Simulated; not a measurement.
# I6PdKRb, a composed functional: a self-consistent calculation at fixed positions

Program: an electronic-structure code (development build), plane waves with its own PAW datasets. The cell is a crystal's, with a point defect. It was generated, and needn't be a real material.

## Input

Lengths are in Å, energies in eV and positions fractional. Keys for the starting density, mixing and convergence are left out.

```yaml
crystal:
  lattice:
    - [0.011451, 5.704831, 5.714394]
    - [5.699158, 0.030819, 5.695025]
    - [5.734876, 5.721181, -0.0049]
  atoms:
    - { symbol: I, position: [0.802661, 0.25055, 0.175908] }
    - { symbol: I, position: [0.211474, 0.754476, 0.27415] }
    - { symbol: I, position: [0.19195, 0.773058, 0.782676] }
    - { symbol: I, position: [0.816404, 0.233885, 0.745654] }
    - { symbol: I, position: [0.207919, 0.269145, 0.747102] }
    - { symbol: I, position: [0.781449, 0.718795, 0.216765] }
    - { symbol: Pd, position: [0.975251, 0.030756, 0.950269] }
    - { symbol: K, position: [0.22509, 0.261364, 0.244934] }
    - { symbol: Rb, position: [0.759051, 0.785936, 0.708501] }
kpoints:
  mp_grid: { grid: [2, 2, 2], shift: [0, 0, 0] }
magnetization:
  spin_polarized: false
scf:
  occupations: { method: fermi_dirac }
hamiltonian:
  pseudopotentials: { kind: paw }
  xc: { preset: r2scan0, exx: 0.176 }
basis:
  ecutwfc: 500
```

## Result

The hybrid ran on the mesh above. Its free energy and density were then corrected to a 3×3×3 mesh, by adding the change that an r2SCAN run showed between the two meshes.

- Free energy: -56977.5752 eV per cell, -6330.8417 eV per atom (its zero depends on the PAW datasets)
- Valence electrons: 138
- k-points at the start of the run: 8
- Spin: not polarised

Electrons near each atom are the smooth valence density's integral over a sphere (radii in Å: I 1.40, Pd 1.40, K 1.40, Rb 1.40). The spheres may overlap, only waves up to 11 Å⁻¹ are summed, and the values aren't ionic charges.

| Atom | Electrons |
|---|---|
| I 1 | 15.14 |
| I 2 | 15.08 |
| I 3 | 15.19 |
| I 4 | 15.60 |
| I 5 | 15.05 |
| I 6 | 15.07 |
| Pd 7 | 17.90 |
| K 8 | 7.78 |
| Rb 9 | 7.44 |

Long-wave Fourier components of the smooth valence density, as its integral over the cell times exp(-iG·r), in electrons:

| h k l | d, Å | Re | Im |
|---|---|---|---|
| 0 0 1 | 6.610 | 23.8 | 5.96 |
| 1 1 1 | 6.602 | 20.8 | 3.92 |
| 1 0 0 | 6.585 | 44.5 | 1.80 |
| 0 1 0 | 6.555 | 16.3 | -3.56 |
| 0 1 1 | 5.711 | 31.1 | 3.92 |
| 1 1 0 | 5.707 | 28.7 | -4.37 |
| 1 0 1 | 5.697 | 29.1 | 17.0 |
| 1 1 2 | 4.050 | -0.61 | 16.9 |
| 1 0 -1 | 4.046 | 4.99 | 0.41 |
| 2 1 1 | 4.037 | 2.47 | 8.26 |
| 1 2 1 | 4.028 | 1.25 | -7.28 |
| 0 1 -1 | 4.027 | -3.15 | -15.5 |
| 1 -1 0 | 4.017 | 1.79 | 7.73 |
| 0 1 2 | 3.454 | -0.04 | 5.89 |

This state isn't known to be the ground state.
